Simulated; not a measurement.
# Ca2Cl2F2, r2SCAN: a self-consistent calculation at fixed positions

Program: an electronic-structure code (development build), plane waves with its own PAW datasets. The cell matches entry 9011173 of the Crystallography Open Database, at 0.974 times its volume per atom.

## Input

Lengths are in Å, energies in eV and positions fractional. Keys for the starting density, mixing and convergence are left out.

```yaml
crystal:
  lattice:
    - [3.85945, 0.0, 0.0]
    - [0.0, 3.85945, 0.0]
    - [0.0, 0.0, 6.757507]
  atoms:
    - { symbol: Ca, position: [0.25, 0.25, 0.1962] }
    - { symbol: Ca, position: [0.75, 0.75, 0.8038] }
    - { symbol: Cl, position: [0.25, 0.25, 0.6432] }
    - { symbol: Cl, position: [0.75, 0.75, 0.3568] }
    - { symbol: F, position: [0.75, 0.25, 0.0] }
    - { symbol: F, position: [0.25, 0.75, 0.0] }
kpoints:
  mp_grid: { grid: [5, 5, 3], shift: [0.0, 0.0, 0.0] }
magnetization:
  spin_polarized: false
scf:
  occupations: { method: fermi_dirac }
  lower_state_search: "off"
hamiltonian:
  pseudopotentials: { kind: paw }
  xc: r2scan
basis:
  ecutwfc: 500
```

## Result

- Free energy: -7445.2068 eV per cell, -1240.8678 eV per atom (its zero depends on the PAW datasets)
- Energy extrapolated to zero smearing: -7445.2068 eV per cell
- Valence electrons: 48
- k-points at the start of the run: 12
- Spin: not polarised

Electrons near each atom are the smooth valence density's integral over a sphere (radii in Å: Ca 1.40, Cl 1.28, F 0.96). The spheres may overlap, only waves up to 11 Å⁻¹ are summed, and the values aren't ionic charges.

| Atom | Electrons |
|---|---|
| Ca 1 | 8.42 |
| Ca 2 | 8.42 |
| Cl 3 | 6.29 |
| Cl 4 | 6.29 |
| F 5 | 6.78 |
| F 6 | 6.78 |

Long-wave Fourier components of the smooth valence density, as its integral over the cell times exp(-iG·r), in electrons:

| h k l | d, Å | Re | Im |
|---|---|---|---|
| 0 0 1 | 6.758 | 11.4 | 0.00 |
| 0 0 2 | 3.379 | 0.30 | 0.00 |
| 0 1 1 | 3.351 | -5.04 | 0.00 |
| 0 1 -1 | 3.351 | 5.04 | 0.00 |
| 1 0 1 | 3.351 | -5.04 | 0.00 |
| 1 0 -1 | 3.351 | 5.04 | 0.00 |
| 1 1 0 | 2.729 | -5.93 | 0.00 |
| 1 -1 0 | 2.729 | 5.93 | 0.00 |
| 0 1 2 | 2.542 | -11.3 | 0.00 |
| 0 1 -2 | 2.542 | 11.3 | 0.00 |
| 1 0 2 | 2.542 | -11.3 | 0.00 |
| 1 0 -2 | 2.542 | 11.3 | 0.00 |
| 1 1 1 | 2.530 | 10.1 | 0.00 |
| 1 1 -1 | 2.530 | 10.1 | 0.00 |

This state isn't known to be the ground state.
